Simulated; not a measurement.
# Ag2F6Rb2, a composed functional: a self-consistent calculation at fixed positions

Program: an electronic-structure code (development build), plane waves with its own PAW datasets. The cell is strained, with displaced atoms. It was generated, and needn't be a real material.

## Input

Lengths are in Å, energies in eV and positions fractional. Keys for the starting density, mixing and convergence are left out.

```yaml
crystal:
  lattice:
    - [-2.991609, 3.216392, 4.041551]
    - [3.288773, -3.157707, 4.220552]
    - [2.890866, 3.056964, -3.997503]
  atoms:
    - { symbol: Ag, position: [0.502247, 0.000886, 0.511571] }
    - { symbol: Ag, position: [0.987979, 0.48359, 0.482856] }
    - { symbol: F, position: [0.728102, 0.241233, 0.492372] }
    - { symbol: F, position: [0.237968, 0.749343, 0.493539] }
    - { symbol: Rb, position: [0.260531, 0.253807, 0.026422] }
    - { symbol: Rb, position: [0.741559, 0.735925, 0.983933] }
    - { symbol: F, position: [0.728306, 0.22818, 0.991514] }
    - { symbol: F, position: [0.241904, 0.296755, 0.498884] }
    - { symbol: F, position: [0.269171, 0.761982, 0.045871] }
    - { symbol: F, position: [0.77112, 0.711741, 0.512169] }
kpoints:
  mp_grid: { grid: [2, 2, 3], shift: [0, 0, 0] }
magnetization:
  spin_polarized: false
scf:
  occupations: { method: fermi_dirac, width: 0.0505 }
hamiltonian:
  pseudopotentials: { kind: paw }
  xc:
    exchange: hjs_pbesol
    correlation: pbesol
    exx: { coeff: 0.225, omega: 0.214 }
basis:
  ecutwfc: 420
```

## Result

The hybrid ran on the mesh above. Its free energy and density were then corrected to a 4×4×4 mesh, by adding the change that a PBEsol run showed between the two meshes.

- Free energy: -26362.6962 eV per cell, -2636.2696 eV per atom (its zero depends on the PAW datasets)
- Valence electrons: 98
- k-points at the start of the run: 8
- Spin: not polarised

Electrons near each atom are the smooth valence density's integral over a sphere (radii in Å: Ag 1.40, F 0.96, Rb 1.40). The spheres may overlap, only waves up to 11 Å⁻¹ are summed, and the values aren't ionic charges.

| Atom | Electrons |
|---|---|
| Ag 1 | 18.23 |
| Ag 2 | 18.33 |
| F 3 | 6.73 |
| F 4 | 6.71 |
| Rb 5 | 7.46 |
| Rb 6 | 7.46 |
| F 7 | 6.72 |
| F 8 | 6.73 |
| F 9 | 6.70 |
| F 10 | 6.72 |

Long-wave Fourier components of the smooth valence density, as the integral over the cell of the density times exp(-iG·r), in electrons:

| h k l | d, Å | Re | Im |
|---|---|---|---|
| 0 1 0 | 5.118 | -2.39 | -1.59 |
| 1 0 0 | 5.030 | -1.72 | 1.30 |
| 0 1 -1 | 4.953 | 3.88 | -1.15 |
| 1 0 -1 | 4.775 | 1.17 | 1.52 |
| 1 -1 0 | 4.471 | -32.1 | -0.78 |
| 0 0 1 | 4.325 | -31.4 | -2.48 |
| 1 1 -1 | 4.123 | 30.5 | 1.58 |
| 1 -1 1 | 3.135 | 24.3 | 2.77 |
| 0 2 -1 | 3.095 | -24.6 | -4.91 |
| 1 -1 -1 | 3.083 | 23.4 | -1.84 |
| 1 1 0 | 3.081 | -23.0 | 0.46 |
| 2 0 -1 | 2.970 | -22.3 | -1.38 |
| 1 1 -2 | 2.896 | -21.6 | 1.59 |
| 1 -2 0 | 2.703 | -7.54 | -1.51 |

This state isn't known to be the ground state.
